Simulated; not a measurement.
# CuCl2Ca2O2, r2SCAN: a self-consistent calculation at fixed positions

Program: an electronic-structure code (development build), plane waves with its own PAW datasets. The cell matches entry 1550295 of the Crystallography Open Database, at 1.018 times its volume per atom.

## Input

Lengths are in Å, energies in eV and positions fractional. Keys for the starting density, mixing and convergence are left out.

```yaml
crystal:
  lattice:
    - [0.0, 3.890649, 0.0]
    - [3.890649, 0.0, 0.0]
    - [1.945325, 1.945325, -7.560061]
  atoms:
    - { symbol: Cu, position: [0.5, 0.5, 0.0] }
    - { symbol: Cl, position: [0.31738, 0.31738, 0.36524] }
    - { symbol: Cl, position: [0.68262, 0.68262, 0.63476] }
    - { symbol: Ca, position: [0.10434, 0.10434, 0.79132] }
    - { symbol: Ca, position: [0.89566, 0.89566, 0.20868] }
    - { symbol: O, position: [0.5, 0.0, 0.0] }
    - { symbol: O, position: [0.0, 0.5, 0.0] }
kpoints:
  mp_grid: { grid: [5, 5, 3], shift: [0.0, 0.0, 0.5] }
magnetization:
  spin_polarized: false
scf:
  occupations: { method: fermi_dirac }
  lower_state_search: "off"
hamiltonian:
  pseudopotentials: { kind: paw }
  xc: r2scan
basis:
  ecutwfc: 500
```

## Result

- Free energy: -13589.8587 eV per cell, -1941.4084 eV per atom (its zero depends on the PAW datasets)
- Energy extrapolated to zero smearing: -13589.8498 eV per cell
- Valence electrons: 65
- k-points at the start of the run: 24
- Spin: not polarised

Electrons near each atom are the smooth valence density's integral over a sphere (radii in Å: Cu 1.40, Cl 1.28, Ca 1.40, O 0.95). The spheres may overlap, only waves up to 11 Å⁻¹ are summed, and the values aren't ionic charges.

| Atom | Electrons |
|---|---|
| Cu 1 | 19.18 |
| Cl 2 | 6.27 |
| Cl 3 | 6.27 |
| Ca 4 | 8.41 |
| Ca 5 | 8.41 |
| O 6 | 5.72 |
| O 7 | 5.72 |

Long-wave Fourier components of the smooth valence density, as its integral over the cell times exp(-iG·r), in electrons:

| h k l | d, Å | Re | Im |
|---|---|---|---|
| 0 0 1 | 7.560 | 25.8 | 0.00 |
| 0 0 2 | 3.780 | 13.5 | 0.00 |
| 0 1 0 | 3.768 | -9.09 | 0.00 |
| 0 1 1 | 3.768 | -9.09 | 0.00 |
| 1 0 0 | 3.768 | -9.09 | 0.00 |
| 1 0 1 | 3.768 | -9.09 | 0.00 |
| 0 1 2 | 3.080 | -11.9 | 0.00 |
| 0 1 -1 | 3.080 | -11.9 | 0.00 |
| 1 0 2 | 3.080 | -11.9 | 0.00 |
| 1 0 -1 | 3.080 | -11.9 | 0.00 |
| 1 1 1 | 2.751 | 21.9 | 0.00 |
| 1 -1 0 | 2.751 | 21.9 | 0.00 |
| 1 1 0 | 2.585 | 4.25 | 0.00 |
| 1 1 2 | 2.585 | 4.25 | 0.00 |

This state isn't known to be the ground state.
